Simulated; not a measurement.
# Ti8As8S8, PBE +U: a self-consistent calculation at fixed positions

Program: an electronic-structure code (development build), plane waves with its own PAW datasets. The cell is a known structure type with other elements put in, at an estimated volume. It was generated, and needn't be a real material.

## Input

Lengths are in Å, energies in eV and positions fractional. Keys for the starting density, mixing and convergence are left out.

```yaml
crystal:
  lattice:
    - [11.527936, 0.0, 0.0]
    - [0.0, 5.770059, 0.0]
    - [0.0, 0.0, 5.7618]
  atoms:
    - { symbol: Ti, position: [0.49752, 0.25909, 0.0], spin: 1.0 }
    - { symbol: Ti, position: [0.99752, 0.25909, 0.0], spin: 1.0 }
    - { symbol: Ti, position: [0.00248, 0.74091, 0.5], spin: 1.0 }
    - { symbol: Ti, position: [0.50248, 0.74091, 0.5], spin: 1.0 }
    - { symbol: Ti, position: [0.25248, 0.25909, 0.5], spin: 1.0 }
    - { symbol: Ti, position: [0.75248, 0.25909, 0.5], spin: 1.0 }
    - { symbol: Ti, position: [0.24752, 0.74091, 0.0], spin: 1.0 }
    - { symbol: Ti, position: [0.74752, 0.74091, 0.0], spin: 1.0 }
    - { symbol: As, position: [0.309425, 0.86935, 0.61669] }
    - { symbol: As, position: [0.809425, 0.86935, 0.61669] }
    - { symbol: As, position: [0.190575, 0.13065, 0.11669] }
    - { symbol: As, position: [0.690575, 0.13065, 0.11669] }
    - { symbol: As, position: [0.440575, 0.86935, 0.11669] }
    - { symbol: As, position: [0.940575, 0.86935, 0.11669] }
    - { symbol: As, position: [0.059425, 0.13065, 0.61669] }
    - { symbol: As, position: [0.559425, 0.13065, 0.61669] }
    - { symbol: S, position: [0.19133, 0.63129, 0.37996] }
    - { symbol: S, position: [0.69133, 0.63129, 0.37996] }
    - { symbol: S, position: [0.30867, 0.36871, 0.87996] }
    - { symbol: S, position: [0.80867, 0.36871, 0.87996] }
    - { symbol: S, position: [0.05867, 0.63129, 0.87996] }
    - { symbol: S, position: [0.55867, 0.63129, 0.87996] }
    - { symbol: S, position: [0.44133, 0.36871, 0.37996] }
    - { symbol: S, position: [0.94133, 0.36871, 0.37996] }
kpoints:
  mp_grid: { grid: [2, 3, 3], shift: [0.0, 0.0, 0.0] }
magnetization:
  spin_polarized: true
scf:
  occupations: { method: cold, width: 0.0674 }
hamiltonian:
  pseudopotentials: { kind: paw }
  xc: pbe
  hubbard:
    sites: [{ species: Ti, l: d, u_eff: 6.43 }]
    projectors: all-electron-ortho-atomic
total_charge: 1
basis:
  ecutwfc: 420
```

## Result

- Free energy: -66046.2364 eV per cell, -2751.9265 eV per atom (its zero depends on the PAW datasets)
- Energy extrapolated to zero smearing: -66046.2371 eV per cell
- Valence electrons: 263
- k-points at the start of the run: 10 (the crystal's symmetry wasn't imposed)
- Spin: collinear

Electrons near each atom are the smooth valence density's integral over a sphere (radii in Å: Ti 1.40, As 1.40, S 1.32). The spheres may overlap, only waves up to 11 Å⁻¹ are summed, and the values aren't ionic charges. The spin moments are the program's own, from other spheres that don't overlap.

| Atom | Electrons | Spin moment, μB |
|---|---|---|
| Ti 1 | 11.30 | 0.82 |
| Ti 2 | 11.30 | 0.83 |
| Ti 3 | 11.30 | 0.83 |
| Ti 4 | 11.29 | 0.82 |
| Ti 5 | 11.30 | 0.83 |
| Ti 6 | 11.30 | 0.83 |
| Ti 7 | 11.30 | 0.84 |
| Ti 8 | 11.30 | 0.83 |
| As 9 | 14.43 | 0.02 |
| As 10 | 14.43 | 0.00 |
| As 11 | 14.44 | 0.00 |
| As 12 | 14.43 | 0.02 |
| As 13 | 14.43 | 0.00 |
| As 14 | 14.44 | 0.02 |
| As 15 | 14.44 | 0.00 |
| As 16 | 14.43 | 0.00 |
| S 17 | 5.64 | 0.00 |
| S 18 | 5.64 | -0.01 |
| S 19 | 5.64 | -0.01 |
| S 20 | 5.64 | 0.00 |
| S 21 | 5.64 | -0.01 |
| S 22 | 5.64 | -0.01 |
| S 23 | 5.64 | -0.01 |
| S 24 | 5.64 | -0.01 |

Long-wave Fourier components of the smooth valence density, as its integral over the cell times exp(-iG·r), in electrons:

| h k l | d, Å | Re | Im |
|---|---|---|---|
| 0 1 0 | 5.770 | 41.7 | 0.03 |
| 2 0 0 | 5.764 | -0.02 | 0.00 |
| 1 1 0 | 5.160 | 0.05 | 0.03 |
| 1 -1 0 | 5.160 | -0.07 | -0.02 |
| 1 0 1 | 5.154 | 0.05 | 0.04 |
| 1 0 -1 | 5.154 | -0.01 | 0.05 |
| 2 1 0 | 4.078 | -30.0 | 0.03 |
| 2 -1 0 | 4.078 | 30.0 | -0.02 |
| 0 1 -1 | 4.077 | 0.00 | -0.05 |
| 2 0 -1 | 4.075 | 0.08 | 0.00 |
| 1 1 1 | 3.844 | -0.08 | 0.03 |
| 1 1 -1 | 3.844 | 0.08 | -0.01 |
| 1 -1 1 | 3.844 | -0.03 | 0.03 |
| 1 -1 -1 | 3.844 | 0.03 | -0.06 |

A later search on this cell and these settings reached a state 1.2 meV per atom lower, so the state above isn't the ground state.
